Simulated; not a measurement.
# Sr3Sb4Li4, r2SCAN: a self-consistent calculation at fixed positions

Program: an electronic-structure code (development build), plane waves with its own PAW datasets. The cell matches entry 7222859 of the Crystallography Open Database, at 1.044 times its volume per atom.

## Input

Lengths are in Å, energies in eV and positions fractional. Keys for the starting density, mixing and convergence are left out.

```yaml
crystal:
  lattice:
    - [0.0, 4.951063, 0.0]
    - [0.0, 0.0, 7.609216]
    - [8.035332, 2.475532, -3.804608]
  atoms:
    - { symbol: Sr, position: [0.5, 0.0, 0.0] }
    - { symbol: Sb, position: [0.0, 0.312, 0.0] }
    - { symbol: Sb, position: [0.0, 0.688, 0.0] }
    - { symbol: Sb, position: [0.288, 0.212, 0.424] }
    - { symbol: Sb, position: [0.712, 0.788, 0.576] }
    - { symbol: Sr, position: [0.369, 0.631, 0.262] }
    - { symbol: Sr, position: [0.631, 0.369, 0.738] }
    - { symbol: Li, position: [0.82, 0.37, 0.36] }
    - { symbol: Li, position: [0.18, 0.01, 0.64] }
    - { symbol: Li, position: [0.82, 0.99, 0.36] }
    - { symbol: Li, position: [0.18, 0.63, 0.64] }
kpoints:
  mp_grid: { grid: [4, 3, 3], shift: [0.0, 0.0, 0.0] }
magnetization:
  spin_polarized: false
scf:
  occupations: { method: fermi_dirac, width: 0.0125 }
  lower_state_search: "off"
hamiltonian:
  pseudopotentials: { kind: paw }
  xc: r2scan
basis:
  ecutwfc: 500
```

## Result

- Free energy: -37493.6853 eV per cell, -3408.5168 eV per atom (its zero depends on the PAW datasets)
- Energy extrapolated to zero smearing: -37493.6853 eV per cell
- Valence electrons: 102
- k-points at the start of the run: 14
- Spin: not polarised

Electrons near each atom are the smooth valence density's integral over a sphere (radii in Å: Sr 1.40, Sb 1.40, Li 1.40). The spheres may overlap, only waves up to 11 Å⁻¹ are summed, and the values aren't ionic charges.

| Atom | Electrons |
|---|---|
| Sr 1 | 7.98 |
| Sb 2 | 13.18 |
| Sb 3 | 13.18 |
| Sb 4 | 13.20 |
| Sb 5 | 13.20 |
| Sr 6 | 7.97 |
| Sr 7 | 7.97 |
| Li 8 | 2.59 |
| Li 9 | 2.59 |
| Li 10 | 2.59 |
| Li 11 | 2.59 |

Long-wave Fourier components of the smooth valence density, as its integral over the cell times exp(-iG·r), in electrons:

| h k l | d, Å | Re | Im |
|---|---|---|---|
| 0 0 1 | 8.035 | 3.37 | 0.00 |
| 0 1 0 | 6.877 | -5.14 | 0.00 |
| 0 1 -1 | 6.877 | -5.14 | 0.00 |
| 1 0 0 | 4.732 | 5.83 | 0.00 |
| 1 0 1 | 4.732 | 5.83 | 0.00 |
| 0 1 1 | 4.380 | -10.4 | 0.00 |
| 0 1 -2 | 4.380 | -10.4 | 0.00 |
| 1 1 0 | 4.150 | -21.7 | 0.00 |
| 1 -1 1 | 4.150 | -21.7 | 0.00 |
| 0 0 2 | 4.018 | 27.0 | 0.00 |
| 0 2 -1 | 3.805 | 17.3 | 0.00 |
| 1 -1 2 | 3.687 | 2.23 | 0.00 |
| 1 1 1 | 3.687 | 2.23 | 0.00 |
| 1 1 -1 | 3.687 | 2.23 | 0.00 |

This state isn't known to be the ground state.
